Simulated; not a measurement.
# SrAlGeH, r2SCAN: a self-consistent calculation at fixed positions

Program: an electronic-structure code (development build), plane waves with its own PAW datasets. The cell is a known structure type with other elements put in, then strained and with its atoms displaced. It was generated, and needn't be a real material.

## Input

Lengths are in Å, energies in eV and positions fractional. Keys for the starting density, mixing and convergence are left out.

```yaml
crystal:
  lattice:
    - [2.086559, 3.672224, -0.051542]
    - [-2.197152, 3.736075, -0.035298]
    - [-0.019501, -0.06019, 5.283462]
  atoms:
    - { symbol: Sr, position: [0.933297, 0.01707, 0.002807] }
    - { symbol: Al, position: [0.675397, 0.639817, 0.5277] }
    - { symbol: Ge, position: [0.371455, 0.2805, 0.448452] }
    - { symbol: H, position: [0.616689, 0.728918, 0.888427] }
kpoints:
  mp_grid: { grid: [5, 5, 4], shift: [0.0, 0.5, 0.5] }
magnetization:
  spin_polarized: false
scf:
  occupations: { method: fermi_dirac, width: 0.0147 }
  lower_state_search: "off"
hamiltonian:
  pseudopotentials: { kind: paw }
  xc: r2scan
basis:
  ecutwfc: 500
```

## Result

- Free energy: -8416.4561 eV per cell, -2104.1140 eV per atom (its zero depends on the PAW datasets)
- Energy extrapolated to zero smearing: -8416.4561 eV per cell
- Valence electrons: 28
- k-points at the start of the run: 50
- Spin: not polarised

Electrons near each atom are the smooth valence density's integral over a sphere (radii in Å: Sr 1.40, Al 1.40, Ge 1.40, H 0.66). The spheres may overlap, only waves up to 11 Å⁻¹ are summed, and the values aren't ionic charges.

| Atom | Electrons |
|---|---|
| Sr 1 | 8.00 |
| Al 2 | 2.12 |
| Ge 3 | 13.12 |
| H 4 | 0.67 |

Long-wave Fourier components of the smooth valence density, as its integral over the cell times exp(-iG·r), in electrons:

| h k l | d, Å | Re | Im |
|---|---|---|---|
| 0 0 1 | 5.282 | -5.33 | -3.16 |
| 0 1 0 | 3.756 | 2.88 | -9.82 |
| 1 1 0 | 3.702 | -1.77 | 9.10 |
| 1 0 0 | 3.660 | -3.41 | -4.14 |
| 0 1 -1 | 3.068 | 10.4 | 8.49 |
| 1 1 -1 | 3.065 | 6.67 | -7.62 |
| 0 1 1 | 3.054 | 3.04 | 9.25 |
| 1 0 -1 | 3.034 | 13.1 | 6.89 |
| 1 1 1 | 2.999 | 12.6 | -4.78 |
| 1 0 1 | 2.983 | 7.68 | 10.1 |
| 0 0 2 | 2.641 | 11.3 | 5.86 |
| 1 1 -2 | 2.174 | 2.39 | 8.92 |
| 1 2 0 | 2.167 | 10.1 | 3.44 |
| 0 1 -2 | 2.165 | -2.31 | -5.19 |

This state isn't known to be the ground state.
